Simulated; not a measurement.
# H3P3AuAl2, r2SCAN: a self-consistent calculation at fixed positions

Program: an electronic-structure code (development build), plane waves with its own PAW datasets. The cell is a stack of two films. It was generated, and needn't be a real material.

## Input

Lengths are in Å, energies in eV and positions fractional. Keys for the starting density, mixing and convergence are left out.

```yaml
crystal:
  lattice:
    - [3.685143, -0.030535, -0.008474]
    - [1.869015, -3.237233, -0.002014]
    - [-0.025623, -0.007762, 11.191176]
  atoms:
    - { symbol: H, position: [0.065336, 0.692741, 0.044036] }
    - { symbol: H, position: [0.438813, 0.995733, 0.220926] }
    - { symbol: H, position: [0.690725, 0.341563, 0.379153] }
    - { symbol: P, position: [0.707475, 0.449731, 0.10877] }
    - { symbol: P, position: [0.100837, 0.640489, 0.311298] }
    - { symbol: P, position: [0.449233, 0.971396, 0.50001] }
    - { symbol: Au, position: [0.799908, 0.888857, 0.749958] }
    - { symbol: Al, position: [0.149841, 0.213676, 0.849533] }
    - { symbol: Al, position: [0.326376, 0.60724, 0.673445] }
kpoints:
  mp_grid: { grid: [6, 6, 2], shift: [0.0, 0.0, 0.0] }
magnetization:
  spin_polarized: false
scf:
  occupations: { method: fermi_dirac }
  lower_state_search: "off"
hamiltonian:
  pseudopotentials: { kind: paw }
  xc: r2scan
basis:
  ecutwfc: 500
```

## Result

- Free energy: -16558.5725 eV per cell, -1839.8414 eV per atom (its zero depends on the PAW datasets)
- Energy extrapolated to zero smearing: -16558.5125 eV per cell
- Valence electrons: 43
- k-points at the start of the run: 40
- Spin: not polarised

Electrons near each atom are the smooth valence density's integral over a sphere (radii in Å: H 0.66, P 1.39, Au 1.40, Al 1.40). The spheres may overlap, only waves up to 11 Å⁻¹ are summed, and the values aren't ionic charges.

| Atom | Electrons |
|---|---|
| H 1 | 0.50 |
| H 2 | 0.48 |
| H 3 | 0.49 |
| P 4 | 3.91 |
| P 5 | 3.91 |
| P 6 | 4.06 |
| Au 7 | 18.67 |
| Al 8 | 2.33 |
| Al 9 | 3.78 |

Long-wave Fourier components of the smooth valence density, as its integral over the cell times exp(-iG·r), in electrons:

| h k l | d, Å | Re | Im |
|---|---|---|---|
| 0 0 1 | 11.191 | -2.07 | 13.7 |
| 0 0 2 | 5.596 | -16.2 | -0.79 |
| 0 0 3 | 3.730 | -0.79 | -15.3 |
| 0 1 0 | 3.222 | 8.08 | 9.18 |
| 1 1 0 | 3.222 | -5.08 | 11.0 |
| 1 0 0 | 3.176 | 2.88 | 10.9 |
| 1 1 -1 | 3.099 | 11.9 | 4.13 |
| 0 1 1 | 3.097 | -9.22 | 9.98 |
| 0 1 -1 | 3.095 | 4.71 | -11.4 |
| 1 1 1 | 3.093 | -9.07 | -5.29 |
| 1 0 -1 | 3.059 | 12.0 | -1.80 |
| 1 0 1 | 3.052 | -8.62 | 4.89 |
| 0 0 4 | 2.798 | 11.1 | -2.04 |
| 1 1 -2 | 2.796 | 4.97 | -10.8 |

This state isn't known to be the ground state.
